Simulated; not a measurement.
# AgO, PBE: a self-consistent calculation at fixed positions

Program: an electronic-structure code (development build), plane waves with its own PAW datasets. The cell matches entry 7109246 of the Crystallography Open Database, at 0.996 times its volume per atom.

## Input

Lengths are in Å, energies in eV and positions fractional. Keys for the starting density, mixing and convergence are left out.

```yaml
crystal:
  lattice:
    - [0.0, 2.404761, 2.404761]
    - [2.404761, 0.0, 2.404761]
    - [2.404761, 2.404761, 0.0]
  atoms:
    - { symbol: Ag, position: [0.0, 0.0, 0.0] }
    - { symbol: O, position: [0.25, 0.25, 0.25] }
kpoints:
  mp_grid: { grid: [6, 6, 6], shift: [0.0, 0.0, 0.0] }
magnetization:
  spin_polarized: false
scf:
  occupations: { method: fermi_dirac }
  lower_state_search: "off"
hamiltonian:
  pseudopotentials: { kind: paw }
  xc: pbe
basis:
  ecutwfc: 420
```

## Result

- Free energy: -8154.8888 eV per cell, -4077.4444 eV per atom (its zero depends on the PAW datasets)
- Energy extrapolated to zero smearing: -8154.8512 eV per cell
- Valence electrons: 25
- k-points at the start of the run: 16
- Spin: not polarised

Electrons near each atom are the smooth valence density's integral over a sphere (radii in Å: Ag 1.40, O 0.95). The spheres may overlap, only waves up to 11 Å⁻¹ are summed, and the values aren't ionic charges.

| Atom | Electrons |
|---|---|
| Ag 1 | 18.30 |
| O 2 | 5.62 |

Long-wave Fourier components of the smooth valence density, as its integral over the cell times exp(-iG·r), in electrons:

| h k l | d, Å | Re | Im |
|---|---|---|---|
| 0 1 0 | 2.777 | 11.9 | -4.20 |
| 1 0 0 | 2.777 | 11.9 | -4.20 |
| 1 1 1 | 2.777 | 11.9 | 4.20 |
| 0 0 1 | 2.777 | 11.9 | -4.20 |
| 0 1 1 | 2.405 | 6.74 | 0.00 |
| 1 0 1 | 2.405 | 6.74 | 0.00 |
| 1 1 0 | 2.405 | 6.74 | 0.00 |
| 1 -1 0 | 1.700 | 8.80 | 0.00 |
| 1 2 1 | 1.700 | 8.80 | 0.00 |
| 2 1 1 | 1.700 | 8.80 | 0.00 |
| 0 1 -1 | 1.700 | 8.80 | 0.00 |
| 1 0 -1 | 1.700 | 8.80 | 0.00 |
| 1 1 2 | 1.700 | 8.80 | 0.00 |
| 0 2 1 | 1.450 | 4.68 | 1.64 |

This state isn't known to be the ground state.
